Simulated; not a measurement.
# C4H4, PBE: a self-consistent calculation at fixed positions

Program: an electronic-structure code (development build), plane waves with its own PAW datasets. The cell is a slab in vacuum. It was generated, and needn't be a real material.

## Input

Lengths are in Å, energies in eV and positions fractional. Keys for the starting density, mixing and convergence are left out.

```yaml
crystal:
  lattice:
    - [6.314387, 0.0, 0.0]
    - [0.023158, 5.698221, 0.0]
    - [0.0, 0.0, 13.31]
  atoms:
    - { symbol: C, position: [0.929071, 0.143546, 0.10084] }
    - { symbol: C, position: [0.051118, 0.14434, 0.031037] }
    - { symbol: C, position: [0.432299, 0.648048, 0.03095] }
    - { symbol: C, position: [0.559562, 0.642293, 0.099828] }
    - { symbol: H, position: [0.82201, 0.141632, 0.166102] }
    - { symbol: H, position: [0.170399, 0.646669, 0.19703] }
    - { symbol: H, position: [0.321829, 0.143787, 0.198399] }
    - { symbol: H, position: [0.660609, 0.641885, 0.1646] }
kpoints:
  mp_grid: { grid: [3, 3, 1], shift: [0.5, 0.5, 0.0] }
magnetization:
  spin_polarized: false
scf:
  occupations: { method: fermi_dirac }
  lower_state_search: "off"
hamiltonian:
  pseudopotentials: { kind: paw }
  xc: pbe
basis:
  ecutwfc: 420
```

## Result

- Free energy: -1049.7051 eV per cell, -131.2131 eV per atom (its zero depends on the PAW datasets)
- Energy extrapolated to zero smearing: -1049.5492 eV per cell
- Valence electrons: 20
- k-points at the start of the run: 5
- Spin: not polarised

Electrons near each atom are the smooth valence density's integral over a sphere (radii in Å: C 1.06, H 0.66). The spheres may overlap, only waves up to 11 Å⁻¹ are summed, and the values aren't ionic charges.

| Atom | Electrons |
|---|---|
| C 1 | 4.42 |
| C 2 | 4.02 |
| C 3 | 3.99 |
| C 4 | 4.41 |
| H 5 | 0.81 |
| H 6 | 0.37 |
| H 7 | 0.38 |
| H 8 | 0.85 |

Long-wave Fourier components of the smooth valence density, as the integral over the cell of the density times exp(-iG·r), in electrons:

| h k l | d, Å | Re | Im |
|---|---|---|---|
| 0 0 1 | 13.310 | 15.7 | -9.33 |
| 0 0 2 | 6.655 | 6.84 | -12.0 |
| 1 0 0 | 6.314 | 0.00 | 0.03 |
| 1 0 1 | 5.705 | 0.95 | -0.06 |
| 1 0 -1 | 5.705 | -0.91 | -0.14 |
| 0 1 0 | 5.698 | 0.06 | 0.03 |
| 0 1 1 | 5.238 | 0.02 | 0.02 |
| 0 1 -1 | 5.238 | 0.05 | 0.08 |
| 1 0 2 | 4.581 | 1.93 | -0.90 |
| 1 0 -2 | 4.581 | -1.81 | -1.03 |
| 0 0 3 | 4.437 | 0.51 | -8.62 |
| 0 1 2 | 4.328 | 0.01 | 0.06 |
| 0 1 -2 | 4.328 | 0.00 | 0.09 |
| 1 1 0 | 4.239 | 7.37 | -8.58 |

This state isn't known to be the ground state.
